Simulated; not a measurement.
# Sm2Cu2Ga6, PBE: a self-consistent calculation at fixed positions

Program: an electronic-structure code (development build), plane waves with its own PAW datasets. The cell is strained, with displaced atoms. It was generated, and needn't be a real material.

## Input

Lengths are in Å, energies in eV and positions fractional. Keys for the starting density, mixing and convergence are left out.

```yaml
crystal:
  lattice:
    - [-2.04625, 2.039657, 5.211056]
    - [4.101808, -0.001147, 0.004104]
    - [-0.002295, 8.177966, -0.008492]
  atoms:
    - { symbol: Sm, position: [0.289191, 0.066237, 0.923339] }
    - { symbol: Sm, position: [0.343197, 0.152996, 0.43011] }
    - { symbol: Cu, position: [0.03771, 0.472457, 0.200957] }
    - { symbol: Cu, position: [0.046613, 0.563342, 0.741753] }
    - { symbol: Ga, position: [0.836978, 0.432149, 0.526984] }
    - { symbol: Ga, position: [0.795289, 0.379253, 0.062337] }
    - { symbol: Ga, position: [0.773232, 0.955155, 0.290429] }
    - { symbol: Ga, position: [0.84046, 0.943431, 0.772848] }
    - { symbol: Ga, position: [0.510471, 0.738496, 0.590953] }
    - { symbol: Ga, position: [0.466999, 0.773103, 0.122273] }
kpoints:
  mp_grid: { grid: [4, 5, 3], shift: [0.5, 0.5, 0.0] }
magnetization:
  spin_polarized: false
scf:
  occupations: { method: fermi_dirac }
  lower_state_search: "off"
hamiltonian:
  pseudopotentials: { kind: paw }
  xc: pbe
basis:
  ecutwfc: 420
```

## Result

- Free energy: -52430.6510 eV per cell, -5243.0651 eV per atom (its zero depends on the PAW datasets)
- Energy extrapolated to zero smearing: -52429.8650 eV per cell
- Valence electrons: 148
- k-points at the start of the run: 30
- Spin: not polarised

Electrons near each atom are the smooth valence density's integral over a sphere (radii in Å: Sm 1.40, Cu 1.40, Ga 1.40). The spheres may overlap, only waves up to 11 Å⁻¹ are summed, and the values aren't ionic charges.

| Atom | Electrons |
|---|---|
| Sm 1 | 13.74 |
| Sm 2 | 13.84 |
| Cu 3 | 19.29 |
| Cu 4 | 18.92 |
| Ga 5 | 12.16 |
| Ga 6 | 12.53 |
| Ga 7 | 12.57 |
| Ga 8 | 12.17 |
| Ga 9 | 12.37 |
| Ga 10 | 12.34 |

Long-wave Fourier components of the smooth valence density, as its integral over the cell times exp(-iG·r), in electrons:

| h k l | d, Å | Re | Im |
|---|---|---|---|
| 0 0 1 | 7.619 | 0.74 | -2.82 |
| 1 0 1 | 5.292 | 11.3 | 2.35 |
| 1 0 0 | 5.215 | 17.6 | 7.76 |
| 0 1 0 | 3.820 | -11.3 | 5.98 |
| 1 -1 0 | 3.815 | -32.0 | 8.66 |
| 0 0 2 | 3.810 | -13.4 | -16.3 |
| 1 0 2 | 3.804 | -23.8 | -4.99 |
| 1 0 -1 | 3.720 | 2.44 | -11.8 |
| 0 1 1 | 3.611 | -9.67 | 0.98 |
| 1 -1 1 | 3.610 | 2.46 | 5.83 |
| 0 1 -1 | 3.247 | 12.6 | -2.84 |
| 1 -1 -1 | 3.241 | -19.1 | -6.36 |
| 1 -1 2 | 2.897 | 27.4 | -2.77 |
| 0 1 2 | 2.895 | 20.3 | 13.8 |

This state isn't known to be the ground state.
